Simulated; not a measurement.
# Te2, HSE06: a self-consistent calculation at fixed positions

Program: an electronic-structure code (development build), plane waves with its own PAW datasets. The cell is a known structure type with other elements put in, at an estimated volume. It was generated, and needn't be a real material.

## Input

Lengths are in Å, energies in eV and positions fractional. Keys for the starting density, mixing and convergence are left out.

```yaml
crystal:
  lattice:
    - [3.618992, 0.0, 0.0]
    - [-1.809496, 3.134145, 0.0]
    - [0.0, 0.0, 5.674307]
  atoms:
    - { symbol: Te, position: [0.33333, 0.66667, 0.25] }
    - { symbol: Te, position: [0.66666, 0.33333, 0.75] }
kpoints:
  mp_grid: { grid: [4, 4, 2], shift: [0, 0, 0] }
magnetization:
  spin_polarized: false
scf:
  occupations: { method: fermi_dirac }
hamiltonian:
  pseudopotentials: { kind: paw }
  xc: hse06
basis:
  ecutwfc: 420
```

## Result

The hybrid ran on the mesh above. Its free energy and density were then corrected to a 6×6×3 mesh, by adding the change that a PBE run showed between the two meshes.

- Free energy: -13967.3589 eV per cell, -6983.6795 eV per atom (its zero depends on the PAW datasets)
- Valence electrons: 32
- k-points at the start of the run: 8
- Spin: not polarised

Electrons near each atom are the smooth valence density's integral over a sphere (radii in Å: Te 1.40). The spheres may overlap, only waves up to 11 Å⁻¹ are summed, and the values aren't ionic charges.

| Atom | Electrons |
|---|---|
| Te 1 | 13.79 |
| Te 2 | 13.79 |

Long-wave Fourier components of the smooth valence density, as its integral over the cell times exp(-iG·r), in electrons:

| h k l | d, Å | Re | Im |
|---|---|---|---|
| 0 1 0 | 3.134 | -9.63 | 0.00 |
| 1 0 0 | 3.134 | -9.63 | 0.00 |
| 1 -1 0 | 3.134 | -9.63 | 0.00 |
| 0 0 2 | 2.837 | -17.6 | 0.00 |
| 0 1 1 | 2.744 | 14.8 | 0.00 |
| 0 1 -1 | 2.744 | -14.8 | 0.00 |
| 1 0 1 | 2.744 | -14.8 | 0.00 |
| 1 0 -1 | 2.744 | 14.8 | 0.00 |
| 1 -1 1 | 2.744 | 14.8 | 0.00 |
| 1 -1 -1 | 2.744 | -14.8 | 0.00 |
| 0 1 2 | 2.103 | 6.39 | 0.00 |
| 0 1 -2 | 2.103 | 6.39 | 0.00 |
| 1 0 2 | 2.103 | 6.39 | 0.00 |
| 1 0 -2 | 2.103 | 6.39 | 0.00 |

This state isn't known to be the ground state.
